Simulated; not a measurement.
# Sb2Ni2, HSE06: a self-consistent calculation at fixed positions

Program: an electronic-structure code (development build), plane waves with its own PAW datasets. The cell is a crystal's, with a point defect. It was generated, and needn't be a real material.

## Input

Lengths are in Å, energies in eV and positions fractional. Keys for the starting density, mixing and convergence are left out.

```yaml
crystal:
  lattice:
    - [-5.8e-05, 4.148535, 0.074931]
    - [4.152773, -5.8e-05, -0.009878]
    - [2.087748, 1.987837, -4.814229]
  atoms:
    - { symbol: Sb, position: [0.366353, 0.352457, 0.272218] }
    - { symbol: Sb, position: [0.596825, 0.583441, 0.740308] }
    - { symbol: Ni, position: [0.746368, 0.236263, 0.485981], spin: 2.0 }
    - { symbol: Ni, position: [0.286075, 0.764273, 0.493405], spin: 2.0 }
kpoints:
  mp_grid: { grid: [3, 3, 2], shift: [0, 0, 0] }
magnetization:
  spin_polarized: true
scf:
  occupations: { method: fermi_dirac }
hamiltonian:
  pseudopotentials: { kind: paw }
  xc: hse06
basis:
  ecutwfc: 420
```

## Result

The hybrid ran on the mesh above. Its free energy and density were then corrected to a 5×5×4 mesh, by adding the change that a PBE run showed between the two meshes.

- Free energy: -24650.9263 eV per cell, -6162.7316 eV per atom (its zero depends on the PAW datasets)
- Valence electrons: 66
- k-points at the start of the run: 10
- Spin: collinear, with every site's spin moment under 0.01 μB

Electrons near each atom are the smooth valence density's integral over a sphere (radii in Å: Sb 1.40, Ni 1.38). The spheres may overlap, only waves up to 11 Å⁻¹ are summed, and the values aren't ionic charges.

| Atom | Electrons |
|---|---|
| Sb 1 | 13.61 |
| Sb 2 | 13.56 |
| Ni 3 | 18.19 |
| Ni 4 | 18.31 |

Long-wave Fourier components of the smooth valence density, as its integral over the cell times exp(-iG·r), in electrons:

| h k l | d, Å | Re | Im |
|---|---|---|---|
| 0 0 1 | 4.844 | -34.4 | -1.99 |
| 1 0 0 | 3.862 | -19.5 | -1.44 |
| 0 1 1 | 3.824 | -15.5 | -2.18 |
| 0 1 0 | 3.810 | -12.7 | -3.13 |
| 1 0 1 | 3.764 | -7.61 | -1.08 |
| 1 1 1 | 2.934 | -9.98 | 5.74 |
| 1 -1 0 | 2.934 | -9.63 | 1.22 |
| 1 0 -1 | 2.593 | 13.9 | 1.35 |
| 0 1 2 | 2.555 | 16.5 | 2.07 |
| 0 1 -1 | 2.543 | 9.31 | 2.80 |
| 1 -1 -1 | 2.542 | 23.2 | -4.03 |
| 1 1 0 | 2.535 | 26.1 | -1.99 |
| 1 0 2 | 2.505 | 8.71 | 0.39 |
| 1 1 2 | 2.486 | 19.3 | -0.55 |

This state isn't known to be the ground state.
